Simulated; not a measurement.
# Yb2S2Te, HSE06: a self-consistent calculation at fixed positions

Program: an electronic-structure code (development build), plane waves with its own PAW datasets. The cell is a known structure type with other elements put in, at an estimated volume. It was generated, and needn't be a real material.

## Input

Lengths are in Å, energies in eV and positions fractional. Keys for the starting density, mixing and convergence are left out.

```yaml
crystal:
  lattice:
    - [4.513256, 0.0, 0.0]
    - [-2.256628, 3.908597, 0.0]
    - [0.0, 0.0, 7.532926]
  atoms:
    - { symbol: Yb, position: [0.3333, 0.6667, 0.26589], spin: 1.0 }
    - { symbol: Yb, position: [0.6667, 0.3333, 0.73411], spin: -1.0 }
    - { symbol: S, position: [0.3333, 0.6667, 0.63633] }
    - { symbol: S, position: [0.6667, 0.3333, 0.36367] }
    - { symbol: Te, position: [0.0, 0.0, 0.0] }
kpoints:
  mp_grid: { grid: [5, 5, 3], shift: [0, 0, 0] }
magnetization:
  spin_polarized: true
scf:
  occupations: { method: fermi_dirac }
hamiltonian:
  pseudopotentials: { kind: paw }
  xc: hse06
basis:
  ecutwfc: 420
```

## Result

- Free energy: -36385.5779 eV per cell, -7277.1156 eV per atom (its zero depends on the PAW datasets)
- Energy extrapolated to zero smearing: -36385.5763 eV per cell
- Valence electrons: 76
- k-points at the start of the run: 24
- Spin: collinear
- Total spin moment of the cell: about 0.0 μB

Electrons near each atom are the smooth valence density's integral over a sphere (radii in Å: Yb 1.40, S 1.32, Te 1.40). The spheres may overlap, only waves up to 11 Å⁻¹ are summed, and the values aren't ionic charges. The spin moments are the program's own, from other spheres that don't overlap.

| Atom | Electrons | Spin moment, μB |
|---|---|---|
| Yb 1 | 21.74 | 0.94 |
| Yb 2 | 21.74 | -0.94 |
| S 3 | 5.46 | 0.00 |
| S 4 | 5.46 | 0.00 |
| Te 5 | 14.22 | 0.00 |

Long-wave Fourier components of the smooth valence density, as its integral over the cell times exp(-iG·r), in electrons:

| h k l | d, Å | Re | Im |
|---|---|---|---|
| 0 0 1 | 7.533 | 3.14 | 0.00 |
| 1 0 0 | 3.909 | -10.8 | 0.00 |
| 0 1 0 | 3.909 | -10.8 | 0.00 |
| 1 -1 0 | 3.909 | -10.9 | 0.00 |
| 0 0 2 | 3.767 | -25.5 | 0.00 |
| 1 0 1 | 3.469 | -11.1 | 0.00 |
| 1 0 -1 | 3.469 | 40.3 | 0.00 |
| 0 1 1 | 3.469 | 40.3 | 0.00 |
| 0 1 -1 | 3.469 | -11.1 | 0.00 |
| 1 -1 1 | 3.469 | 40.3 | 0.00 |
| 1 -1 -1 | 3.469 | -11.1 | 0.00 |
| 0 1 2 | 2.712 | 22.3 | 0.00 |
| 0 1 -2 | 2.712 | 25.3 | 0.00 |
| 1 0 2 | 2.712 | 25.3 | 0.00 |

This state isn't known to be the ground state.
